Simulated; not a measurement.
# Ag4Sc2S3, PBE: a self-consistent calculation at fixed positions

Program: an electronic-structure code (development build), plane waves with its own PAW datasets. The cell is a crystal's, with a point defect. It was generated, and needn't be a real material.

## Input

Lengths are in Å, energies in eV and positions fractional. Keys for the starting density, mixing and convergence are left out.

```yaml
crystal:
  lattice:
    - [4.023326, -0.007397, 0.045167]
    - [-0.014658, 7.959078, 0.048524]
    - [-1.859293, 0.041673, 6.17164]
  atoms:
    - { symbol: Ag, position: [0.59297, 0.150231, 0.383149] }
    - { symbol: Ag, position: [0.299473, 0.639602, 0.071854] }
    - { symbol: Ag, position: [0.319305, 0.827137, 0.58917] }
    - { symbol: Ag, position: [0.583366, 0.319529, 0.920258] }
    - { symbol: Sc, position: [0.053322, 0.020823, 0.053491] }
    - { symbol: Sc, position: [0.980599, 0.512288, 0.456199] }
    - { symbol: S, position: [0.250729, 0.359029, 0.251902] }
    - { symbol: S, position: [0.827987, 0.850739, 0.257791] }
    - { symbol: S, position: [0.835061, 0.577092, 0.748298] }
kpoints:
  mp_grid: { grid: [5, 3, 3], shift: [0.0, 0.5, 0.0] }
magnetization:
  spin_polarized: false
scf:
  occupations: { method: fermi_dirac, width: 0.079 }
hamiltonian:
  pseudopotentials: { kind: paw }
  xc: pbe
total_charge: 2
basis:
  ecutwfc: 420
```

## Result

- Free energy: -37361.3291 eV per cell, -4151.2588 eV per atom (its zero depends on the PAW datasets)
- Energy extrapolated to zero smearing: -37361.2944 eV per cell
- Valence electrons: 114
- k-points at the start of the run: 23
- Spin: not polarised

Electrons near each atom are the smooth valence density's integral over a sphere (radii in Å: Ag 1.40, Sc 1.40, S 1.32). The spheres may overlap, only waves up to 11 Å⁻¹ are summed, and the values aren't ionic charges.

| Atom | Electrons |
|---|---|
| Ag 1 | 18.06 |
| Ag 2 | 17.94 |
| Ag 3 | 17.82 |
| Ag 4 | 17.81 |
| Sc 5 | 9.38 |
| Sc 6 | 9.68 |
| S 7 | 5.54 |
| S 8 | 5.33 |
| S 9 | 5.36 |

Long-wave Fourier components of the smooth valence density, as its integral over the cell times exp(-iG·r), in electrons:

| h k l | d, Å | Re | Im |
|---|---|---|---|
| 0 1 0 | 7.959 | -5.21 | 1.02 |
| 0 0 1 | 6.192 | 2.67 | -12.0 |
| 0 1 1 | 4.916 | -18.5 | -11.3 |
| 0 1 -1 | 4.858 | -6.55 | -0.57 |
| 0 2 0 | 3.979 | -10.2 | -4.07 |
| 1 0 0 | 3.865 | -17.5 | -10.6 |
| 1 0 -1 | 3.785 | -0.17 | -0.57 |
| 1 -1 0 | 3.477 | -30.0 | -11.3 |
| 1 1 0 | 3.477 | 24.4 | 15.9 |
| 1 -1 -1 | 3.428 | 12.4 | 5.00 |
| 1 1 -1 | 3.408 | 8.37 | 2.41 |
| 0 2 1 | 3.366 | -18.1 | -8.72 |
| 0 2 -1 | 3.329 | 16.9 | 1.51 |
| 0 0 2 | 3.096 | 24.0 | 1.40 |

This state isn't known to be the ground state.
